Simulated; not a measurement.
# Ge4Cu4Gd3, PBE: a self-consistent calculation at fixed positions

Program: an electronic-structure code (development build), plane waves with its own PAW datasets. The cell is disordered. It was generated, and needn't be a real material.

## Input

Lengths are in Å, energies in eV and positions fractional. Keys for the starting density, mixing and convergence are left out.

```yaml
crystal:
  lattice:
    - [4.489904, 1.846538, 0.107623]
    - [-1.004356, 6.12781, -1.195303]
    - [-0.701073, -0.747732, 7.122173]
  atoms:
    - { symbol: Ge, position: [0.462691, 0.710224, 0.086926] }
    - { symbol: Ge, position: [0.834377, 0.143788, 0.473344] }
    - { symbol: Cu, position: [0.691645, 0.412318, 0.234261] }
    - { symbol: Cu, position: [0.357365, 0.800141, 0.421285] }
    - { symbol: Cu, position: [0.402332, 0.217308, 0.660394] }
    - { symbol: Cu, position: [0.79176, 0.949815, 0.091759] }
    - { symbol: Gd, position: [0.965802, 0.465393, 0.918849] }
    - { symbol: Gd, position: [0.261787, 0.175791, 0.256197] }
    - { symbol: Gd, position: [0.174728, 0.913899, 0.804938] }
    - { symbol: Ge, position: [0.751018, 0.604923, 0.585045] }
    - { symbol: Ge, position: [0.872115, 0.755242, 0.345113] }
kpoints:
  mp_grid: { grid: [4, 3, 3], shift: [0.0, 0.0, 0.0] }
magnetization:
  spin_polarized: false
scf:
  occupations: { method: fermi_dirac }
  lower_state_search: "off"
hamiltonian:
  pseudopotentials: { kind: paw }
  xc: pbe
basis:
  ecutwfc: 420
```

## Result

- Free energy: -71655.9878 eV per cell, -6514.1807 eV per atom (its zero depends on the PAW datasets)
- Energy extrapolated to zero smearing: -71654.7847 eV per cell
- Valence electrons: 186
- k-points at the start of the run: 19
- Spin: not polarised

Electrons near each atom are the smooth valence density's integral over a sphere (radii in Å: Ge 1.40, Cu 1.40, Gd 1.40). The spheres may overlap, only waves up to 11 Å⁻¹ are summed, and the values aren't ionic charges.

| Atom | Electrons |
|---|---|
| Ge 1 | 13.32 |
| Ge 2 | 13.14 |
| Cu 3 | 18.79 |
| Cu 4 | 18.82 |
| Cu 5 | 18.41 |
| Cu 6 | 18.70 |
| Gd 7 | 15.98 |
| Gd 8 | 16.02 |
| Gd 9 | 15.91 |
| Ge 10 | 13.11 |
| Ge 11 | 13.42 |

Long-wave Fourier components of the smooth valence density, as its integral over the cell times exp(-iG·r), in electrons:

| h k l | d, Å | Re | Im |
|---|---|---|---|
| 0 0 1 | 6.914 | -9.84 | -27.0 |
| 0 1 0 | 5.966 | 11.0 | 9.16 |
| 0 1 -1 | 5.229 | -12.8 | 5.37 |
| 1 0 0 | 4.734 | -4.27 | 13.4 |
| 1 1 0 | 4.124 | -2.15 | -22.9 |
| 0 1 1 | 4.034 | 4.53 | 3.96 |
| 1 0 -1 | 4.003 | -10.5 | -3.95 |
| 1 1 -1 | 3.949 | 3.42 | 16.7 |
| 1 0 1 | 3.815 | 35.4 | 11.9 |
| 0 0 2 | 3.457 | -5.72 | -5.16 |
| 1 -1 0 | 3.397 | 5.12 | -23.7 |
| 0 1 -2 | 3.392 | 18.3 | 25.6 |
| 1 1 1 | 3.239 | -9.02 | -6.82 |
| 1 -1 1 | 3.190 | 16.0 | 10.1 |

This state isn't known to be the ground state.
